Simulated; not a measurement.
# SiLiGa, a composed functional: a self-consistent calculation at fixed positions

Program: an electronic-structure code (development build), plane waves with its own PAW datasets. The cell matches entry 1522611 of the Crystallography Open Database, at 0.977 times its volume per atom.

## Input

Lengths are in Å, energies in eV and positions fractional. Keys for the starting density, mixing and convergence are left out.

```yaml
crystal:
  lattice:
    - [0.0, 3.021786, 3.021786]
    - [3.021786, 0.0, 3.021786]
    - [3.021786, 3.021786, 0.0]
  atoms:
    - { symbol: Si, position: [0.5, 0.5, 0.5] }
    - { symbol: Li, position: [0.0, 0.0, 0.0] }
    - { symbol: Ga, position: [0.25, 0.25, 0.25] }
kpoints:
  mp_grid: { grid: [5, 5, 5], shift: [0.0, 0.0, 0.0] }
magnetization:
  spin_polarized: false
scf:
  occupations: { method: fermi_dirac, width: 0.0984 }
  lower_state_search: "off"
hamiltonian:
  pseudopotentials: { kind: paw }
  xc: { exchange: r2scan, correlation: pbe }
basis:
  ecutwfc: 500
```

## Result

- Free energy: -4634.4748 eV per cell, -1544.8249 eV per atom (its zero depends on the PAW datasets)
- Energy extrapolated to zero smearing: -4634.4738 eV per cell
- Valence electrons: 20
- k-points at the start of the run: 10
- Spin: not polarised

Electrons near each atom are the smooth valence density's integral over a sphere (radii in Å: Si 1.40, Li 1.40, Ga 1.40). The spheres may overlap, only waves up to 11 Å⁻¹ are summed, and the values aren't ionic charges.

| Atom | Electrons |
|---|---|
| Si 1 | 3.21 |
| Li 2 | 2.73 |
| Ga 3 | 12.13 |

Long-wave Fourier components of the smooth valence density, as its integral over the cell times exp(-iG·r), in electrons:

| h k l | d, Å | Re | Im |
|---|---|---|---|
| 0 0 1 | 3.489 | 0.40 | -9.83 |
| 0 1 0 | 3.489 | 0.40 | -9.83 |
| 1 0 0 | 3.489 | 0.40 | -9.83 |
| 1 1 1 | 3.489 | 0.40 | 9.83 |
| 0 1 1 | 3.022 | -6.24 | 0.00 |
| 1 0 1 | 3.022 | -6.24 | 0.00 |
| 1 1 0 | 3.022 | -6.24 | 0.00 |
| 0 1 -1 | 2.137 | 8.86 | 0.00 |
| 1 0 -1 | 2.137 | 8.86 | 0.00 |
| 1 1 2 | 2.137 | 8.86 | 0.00 |
| 1 2 1 | 2.137 | 8.86 | 0.00 |
| 1 -1 0 | 2.137 | 8.86 | 0.00 |
| 2 1 1 | 2.137 | 8.86 | 0.00 |
| 1 1 -1 | 1.822 | 1.60 | -6.34 |

This state isn't known to be the ground state.
